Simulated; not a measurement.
# Se4In2Cd, PBEsol: a self-consistent calculation at fixed positions

Program: an electronic-structure code (development build), plane waves with its own PAW datasets. The cell is a known structure type with other elements put in, then strained and with its atoms displaced. It was generated, and needn't be a real material.

## Input

Lengths are in Å, energies in eV and positions fractional. Keys for the starting density, mixing and convergence are left out.

```yaml
crystal:
  lattice:
    - [-0.031992, 6.122246, -0.014678]
    - [6.076934, -0.031992, 0.017386]
    - [3.006316, 3.058765, -5.644824]
  atoms:
    - { symbol: Se, position: [0.411641, 0.403307, 0.729991] }
    - { symbol: Se, position: [0.570565, 0.153278, 0.282211] }
    - { symbol: Se, position: [0.8774, 0.865825, 0.710334] }
    - { symbol: Se, position: [0.135849, 0.607186, 0.255876] }
    - { symbol: In, position: [0.766567, 0.282917, 0.482634] }
    - { symbol: In, position: [0.505577, 0.511427, 0.98886] }
    - { symbol: Cd, position: [0.007883, 0.978923, 0.998109] }
kpoints:
  mp_grid: { grid: [4, 4, 3], shift: [0.0, 0.5, 0.0] }
magnetization:
  spin_polarized: false
scf:
  occupations: { method: fermi_dirac }
  lower_state_search: "off"
hamiltonian:
  pseudopotentials: { kind: paw }
  xc: pbesol
basis:
  ecutwfc: 420
```

## Result

- Free energy: -40934.4234 eV per cell, -5847.7748 eV per atom (its zero depends on the PAW datasets)
- Energy extrapolated to zero smearing: -40934.4233 eV per cell
- Valence electrons: 110
- k-points at the start of the run: 24
- Spin: not polarised

Electrons near each atom are the smooth valence density's integral over a sphere (radii in Å: Se 1.40, In 1.40, Cd 1.40). The spheres may overlap, only waves up to 11 Å⁻¹ are summed, and the values aren't ionic charges.

| Atom | Electrons |
|---|---|
| Se 1 | 15.10 |
| Se 2 | 15.04 |
| Se 3 | 15.02 |
| Se 4 | 15.17 |
| In 5 | 11.67 |
| In 6 | 11.71 |
| Cd 7 | 18.57 |

Long-wave Fourier components of the smooth valence density, as its integral over the cell times exp(-iG·r), in electrons:

| h k l | d, Å | Re | Im |
|---|---|---|---|
| 0 0 1 | 5.646 | 8.88 | -0.45 |
| 1 0 1 | 5.393 | 1.22 | -12.7 |
| 1 0 0 | 5.371 | 2.47 | 7.82 |
| 0 1 0 | 5.364 | -0.68 | -7.57 |
| 0 1 1 | 5.338 | 0.76 | 14.1 |
| 1 -1 0 | 4.335 | 17.7 | -9.38 |
| 1 1 1 | 4.290 | 17.2 | 2.56 |
| 1 -1 1 | 3.451 | 26.8 | 46.5 |
| 1 -1 -1 | 3.426 | 31.3 | -46.5 |
| 1 1 0 | 3.417 | 32.4 | 43.8 |
| 1 1 2 | 3.415 | 32.1 | -43.9 |
| 1 0 2 | 3.213 | 10.4 | 4.51 |
| 0 1 -1 | 3.208 | 10.7 | 9.96 |
| 1 0 -1 | 3.200 | 10.9 | -10.4 |

This state isn't known to be the ground state.
